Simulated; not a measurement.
# S4Gd2Rb2Zn6Nb2, PBE: a self-consistent calculation at fixed positions

Program: an electronic-structure code (development build), plane waves with its own PAW datasets. The cell is a stack of two films. It was generated, and needn't be a real material.

## Input

Lengths are in Å, energies in eV and positions fractional. Keys for the starting density, mixing and convergence are left out.

```yaml
crystal:
  lattice:
    - [3.9723, 0.008417, -0.041197]
    - [0.017573, 8.334893, -0.034974]
    - [-0.110112, -0.044774, 10.815729]
  atoms:
    - { symbol: S, position: [0.352047, 0.834146, 0.084229] }
    - { symbol: S, position: [0.834418, 0.690386, 0.380721] }
    - { symbol: S, position: [0.830297, 0.410672, 0.096481] }
    - { symbol: S, position: [0.285116, 0.298277, 0.40812] }
    - { symbol: Gd, position: [0.323308, 0.553749, 0.25024] }
    - { symbol: Gd, position: [0.790387, 0.424154, 0.550966] }
    - { symbol: Rb, position: [0.817333, 0.059555, 0.245876] }
    - { symbol: Rb, position: [0.34416, 0.914546, 0.560214] }
    - { symbol: Zn, position: [0.786197, 0.000368, 0.767042] }
    - { symbol: Zn, position: [0.798981, 0.595841, 0.933172] }
    - { symbol: Zn, position: [0.789507, 0.68434, 0.679824] }
    - { symbol: Zn, position: [0.799063, 0.304792, 0.871927] }
    - { symbol: Zn, position: [0.291021, 0.20518, 0.689687] }
    - { symbol: Zn, position: [0.332768, 0.807826, 0.865619] }
    - { symbol: Nb, position: [0.273193, 0.515042, 0.780289] }
    - { symbol: Nb, position: [0.303479, 0.095923, 0.945915] }
kpoints:
  mp_grid: { grid: [5, 2, 2], shift: [0.5, 0.5, 0.5] }
magnetization:
  spin_polarized: false
scf:
  occupations: { method: fermi_dirac, width: 0.0161 }
  lower_state_search: "off"
hamiltonian:
  pseudopotentials: { kind: paw }
  xc: pbe
basis:
  ecutwfc: 420
```

## Result

- Free energy: -57816.4833 eV per cell, -3613.5302 eV per atom (its zero depends on the PAW datasets)
- Energy extrapolated to zero smearing: -57816.4670 eV per cell
- Valence electrons: 176
- k-points at the start of the run: 10
- Spin: not polarised

Electrons near each atom are the smooth valence density's integral over a sphere (radii in Å: S 1.32, Gd 1.40, Rb 1.40, Zn 1.40, Nb 1.40). The spheres may overlap, only waves up to 11 Å⁻¹ are summed, and the values aren't ionic charges.

| Atom | Electrons |
|---|---|
| S 1 | 5.28 |
| S 2 | 5.37 |
| S 3 | 5.32 |
| S 4 | 5.38 |
| Gd 5 | 15.84 |
| Gd 6 | 15.95 |
| Rb 7 | 7.48 |
| Rb 8 | 7.56 |
| Zn 9 | 11.29 |
| Zn 10 | 11.39 |
| Zn 11 | 11.41 |
| Zn 12 | 11.44 |
| Zn 13 | 11.23 |
| Zn 14 | 11.52 |
| Nb 15 | 11.35 |
| Nb 16 | 11.11 |

Long-wave Fourier components of the smooth valence density, as its integral over the cell times exp(-iG·r), in electrons:

| h k l | d, Å | Re | Im |
|---|---|---|---|
| 0 0 1 | 10.814 | 9.09 | 40.8 |
| 0 1 0 | 8.335 | -22.8 | 1.03 |
| 0 1 -1 | 6.628 | 5.52 | -3.06 |
| 0 1 1 | 6.575 | 12.9 | 12.3 |
| 0 0 2 | 5.407 | -19.7 | 13.0 |
| 0 1 -2 | 4.553 | 1.60 | -7.12 |
| 0 1 2 | 4.519 | -1.21 | -5.24 |
| 0 2 0 | 4.167 | 13.9 | -8.53 |
| 1 0 0 | 3.972 | -3.57 | 3.75 |
| 0 2 -1 | 3.899 | 3.37 | -0.57 |
| 0 2 1 | 3.878 | -3.94 | -21.8 |
| 1 0 -1 | 3.753 | 7.40 | -7.87 |
| 1 0 1 | 3.704 | -12.3 | -3.76 |
| 0 0 3 | 3.605 | -5.13 | 24.0 |

This state isn't known to be the ground state.
